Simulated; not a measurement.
# Tm2Pd, PBE: a self-consistent calculation at fixed positions

Program: an electronic-structure code (development build), plane waves with its own PAW datasets. The cell is a known structure type with other elements put in, then strained and with its atoms displaced. It was generated, and needn't be a real material.

## Input

Lengths are in Å, energies in eV and positions fractional. Keys for the starting density, mixing and convergence are left out.

```yaml
crystal:
  lattice:
    - [0.04184, 3.376299, 0.04558]
    - [3.459377, 0.04184, -0.061263]
    - [1.86064, 1.627206, -6.031688]
  atoms:
    - { symbol: Tm, position: [0.293664, 0.321967, 0.321093] }
    - { symbol: Tm, position: [0.677493, 0.720939, 0.675218] }
    - { symbol: Pd, position: [0.024336, 0.991651, 0.992171] }
kpoints:
  mp_grid: { grid: [6, 6, 3], shift: [0.0, 0.0, 0.0] }
magnetization:
  spin_polarized: false
scf:
  occupations: { method: fermi_dirac }
  lower_state_search: "off"
hamiltonian:
  pseudopotentials: { kind: paw }
  xc: pbe
basis:
  ecutwfc: 420
```

## Result

- Free energy: -32796.4723 eV per cell, -10932.1574 eV per atom (its zero depends on the PAW datasets)
- Energy extrapolated to zero smearing: -32796.1286 eV per cell
- Valence electrons: 64
- k-points at the start of the run: 56
- Spin: not polarised

Electrons near each atom are the smooth valence density's integral over a sphere (radii in Å: Tm 1.40, Pd 1.40). The spheres may overlap, only waves up to 11 Å⁻¹ are summed, and the values aren't ionic charges.

| Atom | Electrons |
|---|---|
| Tm 1 | 20.98 |
| Tm 2 | 20.98 |
| Pd 3 | 17.20 |

Long-wave Fourier components of the smooth valence density, as its integral over the cell times exp(-iG·r), in electrons:

| h k l | d, Å | Re | Im |
|---|---|---|---|
| 0 0 1 | 6.019 | -2.06 | 0.58 |
| 0 1 1 | 3.355 | -11.1 | 4.23 |
| 0 1 0 | 3.291 | 2.25 | 2.06 |
| 1 0 0 | 3.273 | 0.57 | -2.97 |
| 1 0 1 | 3.226 | -9.88 | -3.56 |
| 0 0 2 | 3.010 | -7.56 | 0.71 |
| 0 1 2 | 2.668 | 37.9 | -1.50 |
| 1 0 -1 | 2.619 | 38.8 | 0.21 |
| 0 1 -1 | 2.573 | 38.2 | -4.10 |
| 1 0 2 | 2.548 | 37.1 | 2.55 |
| 1 1 1 | 2.446 | 34.7 | -1.31 |
| 1 -1 0 | 2.385 | 35.6 | 4.15 |
| 1 1 2 | 2.270 | 8.03 | -0.01 |
| 1 1 0 | 2.261 | -11.6 | 0.03 |

This state isn't known to be the ground state.
